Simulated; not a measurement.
# W2Cd2O8, r2SCAN: a self-consistent calculation at fixed positions

Program: an electronic-structure code (development build), plane waves with its own PAW datasets. The cell matches entry 1001751 of the Crystallography Open Database, at 0.977 times its volume per atom.

## Input

Lengths are in Å, energies in eV and positions fractional. Keys for the starting density, mixing and convergence are left out.

```yaml
crystal:
  lattice:
    - [4.989642, 0.0, 0.0]
    - [0.0, 5.813858, 0.0]
    - [-0.133391, 0.0, 5.030144]
  atoms:
    - { symbol: W, position: [0.0, 0.17847, 0.25] }
    - { symbol: W, position: [0.0, 0.82153, 0.75] }
    - { symbol: Cd, position: [0.5, 0.3027, 0.75] }
    - { symbol: Cd, position: [0.5, 0.6973, 0.25] }
    - { symbol: O, position: [0.242, 0.372, 0.384] }
    - { symbol: O, position: [0.758, 0.372, 0.116] }
    - { symbol: O, position: [0.758, 0.628, 0.616] }
    - { symbol: O, position: [0.242, 0.628, 0.884] }
    - { symbol: O, position: [0.202, 0.096, 0.951] }
    - { symbol: O, position: [0.798, 0.096, 0.549] }
    - { symbol: O, position: [0.798, 0.904, 0.049] }
    - { symbol: O, position: [0.202, 0.904, 0.451] }
kpoints:
  mp_grid: { grid: [4, 3, 4], shift: [0.0, 0.5, 0.0] }
magnetization:
  spin_polarized: false
scf:
  occupations: { method: cold, width: 0.1085 }
  lower_state_search: "off"
hamiltonian:
  pseudopotentials: { kind: paw }
  xc: r2scan
basis:
  ecutwfc: 500
```

## Result

- Free energy: -41883.6623 eV per cell, -3490.3052 eV per atom (its zero depends on the PAW datasets)
- Energy extrapolated to zero smearing: -41883.6623 eV per cell
- Valence electrons: 116
- k-points at the start of the run: 20
- Spin: not polarised

Electrons near each atom are the smooth valence density's integral over a sphere (radii in Å: W 1.40, Cd 1.40, O 0.95). The spheres may overlap, only waves up to 11 Å⁻¹ are summed, and the values aren't ionic charges.

| Atom | Electrons |
|---|---|
| W 1 | 13.77 |
| W 2 | 13.77 |
| Cd 3 | 18.70 |
| Cd 4 | 18.70 |
| O 5 | 5.82 |
| O 6 | 5.82 |
| O 7 | 5.82 |
| O 8 | 5.82 |
| O 9 | 5.84 |
| O 10 | 5.84 |
| O 11 | 5.84 |
| O 12 | 5.84 |

Long-wave Fourier components of the smooth valence density, as its integral over the cell times exp(-iG·r), in electrons:

| h k l | d, Å | Re | Im |
|---|---|---|---|
| 0 1 0 | 5.814 | 1.24 | 0.00 |
| 1 0 0 | 4.988 | -5.25 | 0.00 |
| 0 1 1 | 3.804 | 6.80 | 0.00 |
| 0 1 -1 | 3.804 | -6.80 | 0.00 |
| 1 1 0 | 3.786 | 21.7 | 0.00 |
| 1 -1 0 | 3.786 | 21.7 | 0.00 |
| 1 1 -1 | 3.054 | 38.6 | 0.00 |
| 1 -1 -1 | 3.054 | -38.6 | 0.00 |
| 1 1 1 | 2.996 | -37.3 | 0.00 |
| 1 -1 1 | 2.996 | 37.3 | 0.00 |
| 0 2 0 | 2.907 | -23.8 | 0.00 |
| 0 2 1 | 2.517 | -8.60 | 0.00 |
| 0 2 -1 | 2.517 | 8.60 | 0.00 |
| 0 0 2 | 2.515 | -20.4 | 0.00 |

This state isn't known to be the ground state.
